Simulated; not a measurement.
# Fe4O8H4, PBE: a self-consistent calculation at fixed positions

Program: an electronic-structure code (development build), plane waves with its own PAW datasets. The cell is strained, with displaced atoms. It was generated, and needn't be a real material.

## Input

Lengths are in Å, energies in eV and positions fractional. Keys for the starting density, mixing and convergence are left out.

```yaml
crystal:
  lattice:
    - [9.992908, -0.004245, -0.002783]
    - [-0.001288, 3.039511, -0.001117]
    - [-0.001287, -0.001702, 4.629384]
  atoms:
    - { symbol: Fe, position: [0.852223, 0.240812, 0.058863] }
    - { symbol: Fe, position: [0.65103, 0.759011, 0.546052] }
    - { symbol: Fe, position: [0.352661, 0.256829, 0.450259] }
    - { symbol: Fe, position: [0.143911, 0.751252, 0.968953] }
    - { symbol: O, position: [0.201021, 0.251203, 0.6945] }
    - { symbol: O, position: [0.295937, 0.746541, 0.206959] }
    - { symbol: O, position: [0.696271, 0.242836, 0.801507] }
    - { symbol: O, position: [0.803849, 0.743177, 0.298661] }
    - { symbol: O, position: [0.053713, 0.251301, 0.2048] }
    - { symbol: O, position: [0.445625, 0.756386, 0.704012] }
    - { symbol: O, position: [0.554647, 0.264484, 0.303957] }
    - { symbol: O, position: [0.9442, 0.743398, 0.793584] }
    - { symbol: H, position: [0.082497, 0.254039, 0.402886] }
    - { symbol: H, position: [0.419702, 0.763502, 0.907163] }
    - { symbol: H, position: [0.576802, 0.255228, 0.090831] }
    - { symbol: H, position: [0.912544, 0.748572, 0.590578] }
kpoints:
  mp_grid: { grid: [2, 6, 4], shift: [0.5, 0.5, 0.5] }
magnetization:
  spin_polarized: false
scf:
  occupations: { method: fermi_dirac }
  lower_state_search: "off"
hamiltonian:
  pseudopotentials: { kind: paw }
  xc: pbe
basis:
  ecutwfc: 420
```

## Result

- Free energy: -22520.5706 eV per cell, -1407.5357 eV per atom (its zero depends on the PAW datasets)
- Energy extrapolated to zero smearing: -22520.3046 eV per cell
- Valence electrons: 116
- k-points at the start of the run: 24
- Spin: not polarised

Electrons near each atom are the smooth valence density's integral over a sphere (radii in Å: Fe 1.40, O 0.95, H 0.66). The spheres may overlap, only waves up to 11 Å⁻¹ are summed, and the values aren't ionic charges.

| Atom | Electrons |
|---|---|
| Fe 1 | 15.99 |
| Fe 2 | 15.99 |
| Fe 3 | 16.03 |
| Fe 4 | 15.94 |
| O 5 | 5.58 |
| O 6 | 5.62 |
| O 7 | 5.60 |
| O 8 | 5.64 |
| O 9 | 5.83 |
| O 10 | 5.80 |
| O 11 | 5.78 |
| O 12 | 5.79 |
| H 13 | 1.07 |
| H 14 | 1.03 |
| H 15 | 0.95 |
| H 16 | 1.00 |

Long-wave Fourier components of the smooth valence density, as its integral over the cell times exp(-iG·r), in electrons:

| h k l | d, Å | Re | Im |
|---|---|---|---|
| 1 0 0 | 9.993 | 0.59 | 0.38 |
| 2 0 0 | 4.997 | -14.6 | -0.02 |
| 0 0 1 | 4.629 | -0.61 | -2.58 |
| 1 0 -1 | 4.201 | 32.5 | 1.27 |
| 1 0 1 | 4.200 | 31.2 | -1.72 |
| 2 0 -1 | 3.397 | -10.3 | -1.66 |
| 2 0 1 | 3.395 | 12.2 | -0.07 |
| 3 0 0 | 3.331 | 0.18 | -0.56 |
| 0 1 0 | 3.039 | 0.34 | 0.02 |
| 1 -1 0 | 2.909 | 0.52 | 0.50 |
| 1 1 0 | 2.907 | -0.08 | 1.92 |
| 3 0 -1 | 2.704 | -31.7 | -2.53 |
| 3 0 1 | 2.703 | -31.2 | 1.35 |
| 2 -1 0 | 2.598 | -19.1 | -0.29 |

This state isn't known to be the ground state.
